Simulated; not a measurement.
# Li4I2Cl8Br, PBE: a self-consistent calculation at fixed positions

Program: an electronic-structure code (development build), plane waves with its own PAW datasets. The cell is a crystal's, with a point defect. It was generated, and needn't be a real material.

## Input

Lengths are in Å, energies in eV and positions fractional. Keys for the starting density, mixing and convergence are left out.

```yaml
crystal:
  lattice:
    - [-8.264878, 0.0167, -0.012007]
    - [3.798453, -4.232809, 5.658611]
    - [-3.782051, 4.232657, 5.64751]
  atoms:
    - { symbol: Li, position: [0.735795, 0.809849, 0.821613] }
    - { symbol: Li, position: [0.265637, 0.171946, 0.181274] }
    - { symbol: Li, position: [0.969756, 0.494337, 0.511956] }
    - { symbol: Li, position: [0.520987, 0.505465, 0.501354] }
    - { symbol: I, position: [0.513629, 0.029684, 0.488152] }
    - { symbol: I, position: [0.00629, 0.47666, 0.005414] }
    - { symbol: Cl, position: [0.995434, 0.250035, 0.754453] }
    - { symbol: Cl, position: [0.480451, 0.732569, 0.273406] }
    - { symbol: Cl, position: [0.031901, 0.763512, 0.208072] }
    - { symbol: Cl, position: [0.516692, 0.242062, 0.724398] }
    - { symbol: Cl, position: [0.001649, 0.26767, 0.207574] }
    - { symbol: Cl, position: [0.481649, 0.23638, 0.286843] }
    - { symbol: Cl, position: [0.005514, 0.733289, 0.763584] }
    - { symbol: Cl, position: [0.492891, 0.752925, 0.730819] }
    - { symbol: Br, position: [0.503624, 0.048747, 0.980615] }
kpoints:
  mp_grid: { grid: [3, 3, 3], shift: [0.5, 0.5, 0.0] }
magnetization:
  spin_polarized: false
scf:
  occupations: { method: fermi_dirac }
  lower_state_search: "off"
hamiltonian:
  pseudopotentials: { kind: paw }
  xc: pbe
basis:
  ecutwfc: 420
```

## Result

- Free energy: -27271.4702 eV per cell, -1818.0980 eV per atom (its zero depends on the PAW datasets)
- Energy extrapolated to zero smearing: -27271.3109 eV per cell
- Valence electrons: 109
- k-points at the start of the run: 14
- Spin: not polarised

Electrons near each atom are the smooth valence density's integral over a sphere (radii in Å: Li 1.40, I 1.40, Cl 1.28, Br 1.40). The spheres may overlap, only waves up to 11 Å⁻¹ are summed, and the values aren't ionic charges.

| Atom | Electrons |
|---|---|
| Li 1 | 2.54 |
| Li 2 | 2.76 |
| Li 3 | 2.24 |
| Li 4 | 2.31 |
| I 5 | 14.94 |
| I 6 | 14.96 |
| Cl 7 | 6.15 |
| Cl 8 | 6.12 |
| Cl 9 | 6.14 |
| Cl 10 | 6.19 |
| Cl 11 | 6.28 |
| Cl 12 | 6.26 |
| Cl 13 | 6.18 |
| Cl 14 | 6.20 |
| Br 15 | 6.10 |

Long-wave Fourier components of the smooth valence density, as its integral over the cell times exp(-iG·r), in electrons:

| h k l | d, Å | Re | Im |
|---|---|---|---|
| 0 1 0 | 6.769 | 2.23 | -6.33 |
| 0 0 1 | 6.769 | 3.00 | -0.17 |
| 1 -1 0 | 6.668 | -34.4 | -1.15 |
| 1 0 1 | 6.649 | 24.1 | -1.95 |
| 1 0 0 | 6.146 | -6.22 | -0.79 |
| 1 -1 1 | 5.680 | -5.87 | 3.11 |
| 0 1 1 | 5.653 | -20.9 | -0.26 |
| 0 1 -1 | 4.225 | -12.3 | 0.37 |
| 1 -1 -1 | 4.165 | -0.88 | 3.14 |
| 1 1 1 | 4.156 | -7.20 | -3.05 |
| 2 -1 1 | 4.120 | -20.7 | 5.91 |
| 1 -2 0 | 4.011 | -0.32 | -11.1 |
| 1 0 2 | 4.003 | -6.92 | -5.47 |
| 1 0 -1 | 3.676 | 30.5 | -2.56 |

This state isn't known to be the ground state.
